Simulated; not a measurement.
# F6CrCs2, PBEsol with spin-orbit coupling: a self-consistent calculation at fixed positions

Program: an electronic-structure code (development build), plane waves with its own PAW datasets. The cell matches entry 1541456 of the Crystallography Open Database, at 1.041 times its volume per atom.

## Input

Lengths are in Å, energies in eV and positions fractional. Keys for the starting density, mixing and convergence are left out.

```yaml
crystal:
  lattice:
    - [0.0, 4.572126, 4.572126]
    - [4.572126, 0.0, 4.572126]
    - [4.572126, 4.572126, 0.0]
  atoms:
    - { symbol: F, position: [0.808, 0.192, 0.192] }
    - { symbol: F, position: [0.192, 0.808, 0.192] }
    - { symbol: F, position: [0.192, 0.808, 0.808] }
    - { symbol: F, position: [0.808, 0.192, 0.808] }
    - { symbol: F, position: [0.192, 0.192, 0.808] }
    - { symbol: F, position: [0.808, 0.808, 0.192] }
    - { symbol: Cr, position: [0.0, 0.0, 0.0] }
    - { symbol: Cs, position: [0.25, 0.25, 0.25] }
    - { symbol: Cs, position: [0.75, 0.75, 0.75] }
kpoints:
  mp_grid: { grid: [4, 4, 4], shift: [0.0, 0.0, 0.0] }
magnetization:
  noncollinear: true
  spin_orbit: true
scf:
  occupations: { method: fermi_dirac }
hamiltonian:
  pseudopotentials: { kind: paw_fr }
  xc: pbesol
basis:
  ecutwfc: 420
```

## Result

- Free energy: -19338.9512 eV per cell, -2148.7724 eV per atom (its zero depends on the PAW datasets)
- Energy extrapolated to zero smearing: -19338.7643 eV per cell
- Valence electrons: 74
- k-points at the start of the run: 8
- Spin: spinor wavefunctions, with every site's spin moment under 0.01 μB

Electrons near each atom are the smooth valence density's integral over a sphere (radii in Å: F 0.96, Cr 1.40, Cs 1.40). The spheres may overlap, only waves up to 11 Å⁻¹ are summed, and the values aren't ionic charges.

| Atom | Electrons |
|---|---|
| F 1 | 6.74 |
| F 2 | 6.74 |
| F 3 | 6.74 |
| F 4 | 6.74 |
| F 5 | 6.74 |
| F 6 | 6.74 |
| Cr 7 | 16.64 |
| Cs 8 | 6.68 |
| Cs 9 | 6.68 |

Long-wave Fourier components of the smooth valence density, as its integral over the cell times exp(-iG·r), in electrons:

| h k l | d, Å | Re | Im |
|---|---|---|---|
| 0 0 1 | 5.279 | 25.8 | 0.00 |
| 0 1 0 | 5.279 | 25.8 | 0.00 |
| 1 0 0 | 5.279 | 25.8 | 0.00 |
| 1 1 1 | 5.279 | 25.8 | 0.00 |
| 0 1 1 | 4.572 | 16.5 | 0.00 |
| 1 0 1 | 4.572 | 16.5 | 0.00 |
| 1 1 0 | 4.572 | 16.5 | 0.00 |
| 0 1 -1 | 3.233 | 10.9 | 0.00 |
| 1 0 -1 | 3.233 | 10.9 | 0.00 |
| 1 1 2 | 3.233 | 10.9 | 0.00 |
| 1 2 1 | 3.233 | 10.9 | 0.00 |
| 1 -1 0 | 3.233 | 10.9 | 0.00 |
| 2 1 1 | 3.233 | 10.9 | 0.00 |
| 0 1 2 | 2.757 | 6.80 | 0.00 |

A later search on this cell and these settings reached a state 84 meV per atom lower, so the state above isn't the ground state.
